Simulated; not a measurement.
# ScF6Rb2Ce, a composed functional: a self-consistent calculation at fixed positions

Program: an electronic-structure code (development build), plane waves with its own PAW datasets. The cell is a known structure type with other elements put in, at an estimated volume. It was generated, and needn't be a real material.

## Input

Lengths are in Å, energies in eV and positions fractional. Keys for the starting density, mixing and convergence are left out.

```yaml
crystal:
  lattice:
    - [0.0, 6.384133, 0.0]
    - [6.384133, 0.0, 0.0]
    - [3.192067, 3.192067, -4.520841]
  atoms:
    - { symbol: Sc, position: [0.0, 0.0, 0.0] }
    - { symbol: F, position: [0.221, 0.221, 0.558] }
    - { symbol: F, position: [0.779, 0.779, 0.442] }
    - { symbol: F, position: [0.243, 0.196, 0.0] }
    - { symbol: F, position: [0.196, 0.757, 0.0] }
    - { symbol: F, position: [0.757, 0.804, 0.0] }
    - { symbol: F, position: [0.804, 0.243, 0.0] }
    - { symbol: Rb, position: [0.25, 0.75, 0.5] }
    - { symbol: Rb, position: [0.75, 0.25, 0.5] }
    - { symbol: Ce, position: [0.5, 0.5, 0.0] }
kpoints:
  mp_grid: { grid: [4, 4, 4], shift: [0.0, 0.0, 0.0] }
magnetization:
  spin_polarized: false
scf:
  occupations: { method: fermi_dirac }
  lower_state_search: "off"
hamiltonian:
  pseudopotentials: { kind: paw }
  xc:
    exchange: { pbe: { weight: 1.0, kappa: 1.204, mu: 0.2755 } }
    correlation: lyp
basis:
  ecutwfc: 420
```

## Result

- Free energy: -20313.8520 eV per cell, -2031.3852 eV per atom (its zero depends on the PAW datasets)
- Energy extrapolated to zero smearing: -20313.5313 eV per cell
- Valence electrons: 83
- k-points at the start of the run: 14
- Spin: not polarised

Electrons near each atom are the smooth valence density's integral over a sphere (radii in Å: Sc 1.40, F 0.96, Rb 1.40, Ce 1.40). The spheres may overlap, only waves up to 11 Å⁻¹ are summed, and the values aren't ionic charges.

| Atom | Electrons |
|---|---|
| Sc 1 | 10.43 |
| F 2 | 6.74 |
| F 3 | 6.74 |
| F 4 | 6.75 |
| F 5 | 6.75 |
| F 6 | 6.75 |
| F 7 | 6.75 |
| Rb 8 | 7.47 |
| Rb 9 | 7.47 |
| Ce 10 | 9.41 |

Long-wave Fourier components of the smooth valence density, as its integral over the cell times exp(-iG·r), in electrons:

| h k l | d, Å | Re | Im |
|---|---|---|---|
| 0 1 0 | 5.215 | 7.62 | 0.00 |
| 0 1 1 | 5.215 | 7.62 | 0.00 |
| 1 0 0 | 5.215 | 7.62 | 0.00 |
| 1 0 1 | 5.215 | 7.62 | 0.00 |
| 0 0 1 | 4.521 | 17.2 | 0.00 |
| 1 1 1 | 4.514 | 16.7 | 0.00 |
| 1 -1 0 | 4.514 | 16.7 | 0.00 |
| 1 1 0 | 3.194 | 10.5 | 0.00 |
| 1 -1 1 | 3.194 | 10.5 | 0.00 |
| 1 -1 -1 | 3.194 | 10.5 | 0.00 |
| 1 1 2 | 3.194 | 10.5 | 0.00 |
| 0 2 1 | 3.192 | 12.0 | 0.00 |
| 2 0 1 | 3.192 | 12.0 | 0.00 |
| 0 1 2 | 2.725 | 0.30 | 0.00 |

This state isn't known to be the ground state.
